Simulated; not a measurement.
# Ru2Lu2, PBE: a self-consistent calculation at fixed positions

Program: an electronic-structure code (development build), plane waves with its own PAW datasets. The cell is strained, with displaced atoms. It was generated, and needn't be a real material.

## Input

Lengths are in Å, energies in eV and positions fractional. Keys for the starting density, mixing and convergence are left out.

```yaml
crystal:
  lattice:
    - [6.665649, 0.136741, 0.145916]
    - [0.06837, 3.380689, -6.7e-05]
    - [0.072958, -6.7e-05, 3.32083]
  atoms:
    - { symbol: Ru, position: [0.286546, 0.415596, 0.490697], spin: 2, spin_axis: [-0.23348, -0.44109, 0.86656] }
    - { symbol: Ru, position: [0.724015, 0.304056, 0.477223], spin: 2, spin_axis: [0.15271, 0.80603, -0.57184] }
    - { symbol: Lu, position: [0.065058, 0.988179, 0.94957] }
    - { symbol: Lu, position: [0.496107, 0.925898, 0.983128] }
kpoints:
  mp_grid: { grid: [3, 5, 5], shift: [0.5, 0.0, 0.5] }
magnetization:
  noncollinear: true
  spin_orbit: false
scf:
  occupations: { method: gaussian, width: 0.0735 }
hamiltonian:
  pseudopotentials: { kind: paw }
  xc: pbe
basis:
  ecutwfc: 420
```

## Result

- Free energy: -41222.0210 eV per cell, -10305.5052 eV per atom (its zero depends on the PAW datasets)
- Energy extrapolated to zero smearing: -41222.0144 eV per cell
- Valence electrons: 82
- k-points at the start of the run: 38
- Spin: spinor wavefunctions, with every site's spin moment under 0.01 μB

Electrons near each atom are the smooth valence density's integral over a sphere (radii in Å: Ru 1.40, Lu 1.40). The spheres may overlap, only waves up to 11 Å⁻¹ are summed, and the values aren't ionic charges.

| Atom | Electrons |
|---|---|
| Ru 1 | 15.42 |
| Ru 2 | 15.10 |
| Lu 3 | 23.17 |
| Lu 4 | 23.41 |

Long-wave Fourier components of the smooth valence density, as the integral over the cell of the density times exp(-iG·r), in electrons:

| h k l | d, Å | Re | Im |
|---|---|---|---|
| 1 0 0 | 6.657 | -7.52 | -9.43 |
| 0 1 0 | 3.379 | 22.0 | -5.97 |
| 2 0 0 | 3.328 | 11.1 | -11.1 |
| 0 0 1 | 3.318 | 14.4 | 5.50 |
| 1 1 0 | 3.063 | 7.82 | -6.21 |
| 1 0 1 | 3.023 | 4.66 | -3.47 |
| 1 -1 0 | 2.964 | -2.17 | 1.66 |
| 1 0 -1 | 2.919 | -1.37 | -10.2 |
| 2 1 0 | 2.421 | 31.5 | 5.48 |
| 2 0 1 | 2.403 | 41.3 | -4.35 |
| 0 1 -1 | 2.369 | 37.9 | 11.6 |
| 0 1 1 | 2.366 | 33.4 | 24.9 |
| 2 -1 0 | 2.324 | 30.7 | -28.8 |
| 2 0 -1 | 2.300 | 33.5 | -15.9 |

This state isn't known to be the ground state.
